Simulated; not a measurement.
# I3CsF, Hartree-Fock: a self-consistent calculation at fixed positions

Program: an electronic-structure code (development build), plane waves with its own PAW datasets. The cell is a known structure type with other elements put in, at an estimated volume. It was generated, and needn't be a real material.

## Input

Lengths are in Å, energies in eV and positions fractional. Keys for the starting density, mixing and convergence are left out.

```yaml
crystal:
  lattice:
    - [4.145471, 2.393385, 3.508142]
    - [-4.145471, 2.393385, 3.508142]
    - [0.0, -4.786779, 3.508142]
  atoms:
    - { symbol: I, position: [0.50693, 0.99874, 0.50693] }
    - { symbol: I, position: [0.50693, 0.50693, 0.99874] }
    - { symbol: I, position: [0.99874, 0.50693, 0.50693] }
    - { symbol: Cs, position: [0.01, 0.01, 0.01] }
    - { symbol: F, position: [0.53943, 0.53943, 0.53943] }
kpoints:
  mp_grid: { grid: [2, 2, 2], shift: [0, 0, 0] }
magnetization:
  spin_polarized: false
scf:
  occupations: { method: fermi_dirac }
hamiltonian:
  pseudopotentials: { kind: paw }
  xc: hf
basis:
  ecutwfc: 420
```

## Result

The hybrid ran on the mesh above. Its free energy and density were then corrected to a 3×3×3 mesh, by adding the change that a PBE run showed between the two meshes.

- Free energy: -28752.9210 eV per cell, -5750.5842 eV per atom (its zero depends on the PAW datasets)
- Valence electrons: 67
- k-points at the start of the run: 4
- Spin: not polarised

Electrons near each atom are the smooth valence density's integral over a sphere (radii in Å: I 1.40, Cs 1.40, F 0.96). The spheres may overlap, only waves up to 11 Å⁻¹ are summed, and the values aren't ionic charges.

| Atom | Electrons |
|---|---|
| I 1 | 14.85 |
| I 2 | 14.85 |
| I 3 | 14.85 |
| Cs 4 | 6.65 |
| F 5 | 6.65 |

Long-wave Fourier components of the smooth valence density, as its integral over the cell times exp(-iG·r), in electrons:

| h k l | d, Å | Re | Im |
|---|---|---|---|
| 1 0 0 | 5.931 | -14.6 | 2.61 |
| 0 0 1 | 5.931 | -14.6 | 2.61 |
| 0 1 0 | 5.931 | -14.6 | 2.61 |
| 1 0 1 | 4.244 | -2.42 | -3.79 |
| 0 1 1 | 4.244 | -2.42 | -3.79 |
| 1 1 0 | 4.244 | -2.42 | -3.79 |
| 1 -1 0 | 4.146 | -1.59 | 0.00 |
| 0 1 -1 | 4.146 | -1.59 | 0.00 |
| 1 0 -1 | 4.146 | -1.59 | 0.00 |
| 1 1 1 | 3.508 | 33.3 | 0.57 |
| 1 -1 1 | 3.398 | 31.1 | 0.32 |
| 1 -1 -1 | 3.398 | 31.1 | -0.32 |
| 1 1 -1 | 3.398 | 31.1 | 0.32 |
| 2 0 0 | 2.966 | 37.4 | -4.53 |

This state isn't known to be the ground state.
